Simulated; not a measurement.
# Tl4In2Hf2S8, PBE: a self-consistent calculation at fixed positions

Program: an electronic-structure code (development build), plane waves with its own PAW datasets. The cell is a known structure type with other elements put in, then strained and with its atoms displaced. It was generated, and needn't be a real material.

## Input

Lengths are in Å, energies in eV and positions fractional. Keys for the starting density, mixing and convergence are left out.

```yaml
crystal:
  lattice:
    - [-0.008027, 7.858194, 0.127604]
    - [7.483982, -3.936645, -0.030018]
    - [2.113383, -0.100429, -5.978324]
  atoms:
    - { symbol: Tl, position: [0.619555, 0.490401, 0.742719] }
    - { symbol: Tl, position: [0.150018, 0.545093, 0.741077] }
    - { symbol: Tl, position: [0.383215, 0.495777, 0.274949] }
    - { symbol: Tl, position: [0.889533, 0.507347, 0.289099] }
    - { symbol: In, position: [0.626274, 0.994742, 0.801008] }
    - { symbol: In, position: [0.402001, 0.026083, 0.237313] }
    - { symbol: Hf, position: [0.125313, 0.00999, 0.740399] }
    - { symbol: Hf, position: [0.894197, 0.997854, 0.21895] }
    - { symbol: S, position: [0.173368, 0.178783, 0.990588] }
    - { symbol: S, position: [0.033903, 0.818347, 0.51368] }
    - { symbol: S, position: [0.798427, 0.81792, 0.007363] }
    - { symbol: S, position: [0.996856, 0.175847, 0.483575] }
    - { symbol: S, position: [0.448036, 0.187196, 0.537197] }
    - { symbol: S, position: [0.214693, 0.775147, 0.957083] }
    - { symbol: S, position: [0.548841, 0.779523, 0.467701] }
    - { symbol: S, position: [0.799764, 0.217895, 0.034098] }
kpoints:
  mp_grid: { grid: [3, 3, 3], shift: [0.0, 0.0, 0.5] }
magnetization:
  spin_polarized: false
scf:
  occupations: { method: fermi_dirac }
  lower_state_search: "off"
hamiltonian:
  pseudopotentials: { kind: paw }
  xc: pbe
basis:
  ecutwfc: 420
```

## Result

- Free energy: -95640.2820 eV per cell, -5977.5176 eV per atom (its zero depends on the PAW datasets)
- Energy extrapolated to zero smearing: -95640.1983 eV per cell
- Valence electrons: 178
- k-points at the start of the run: 14
- Spin: not polarised

Electrons near each atom are the smooth valence density's integral over a sphere (radii in Å: Tl 1.40, In 1.40, Hf 1.40, S 1.32). The spheres may overlap, only waves up to 11 Å⁻¹ are summed, and the values aren't ionic charges.

| Atom | Electrons |
|---|---|
| Tl 1 | 11.21 |
| Tl 2 | 11.30 |
| Tl 3 | 11.24 |
| Tl 4 | 11.21 |
| In 5 | 11.38 |
| In 6 | 11.35 |
| Hf 7 | 24.47 |
| Hf 8 | 24.66 |
| S 9 | 5.69 |
| S 10 | 5.54 |
| S 11 | 5.69 |
| S 12 | 5.55 |
| S 13 | 5.44 |
| S 14 | 5.44 |
| S 15 | 5.32 |
| S 16 | 5.48 |

Long-wave Fourier components of the smooth valence density, as its integral over the cell times exp(-iG·r), in electrons:

| h k l | d, Å | Re | Im |
|---|---|---|---|
| 0 1 0 | 7.063 | 39.3 | 0.53 |
| 1 0 0 | 6.891 | 23.8 | -3.29 |
| 1 -1 0 | 6.839 | 24.4 | -1.42 |
| 0 0 1 | 5.985 | 1.93 | 0.68 |
| 0 1 1 | 5.557 | 8.30 | -0.34 |
| 1 -1 -1 | 4.993 | -19.6 | 9.41 |
| 1 0 1 | 4.846 | 23.7 | 4.51 |
| 1 0 -1 | 4.250 | -15.4 | 7.34 |
| 1 -1 1 | 4.136 | 15.4 | 5.03 |
| 1 1 0 | 4.055 | 19.8 | 1.70 |
| 1 -2 0 | 4.023 | 23.7 | 3.24 |
| 0 1 -1 | 3.968 | 12.4 | -0.50 |
| 2 -1 0 | 3.928 | 2.02 | 0.31 |
| 1 -2 -1 | 3.924 | -9.70 | 2.28 |

This state isn't known to be the ground state.
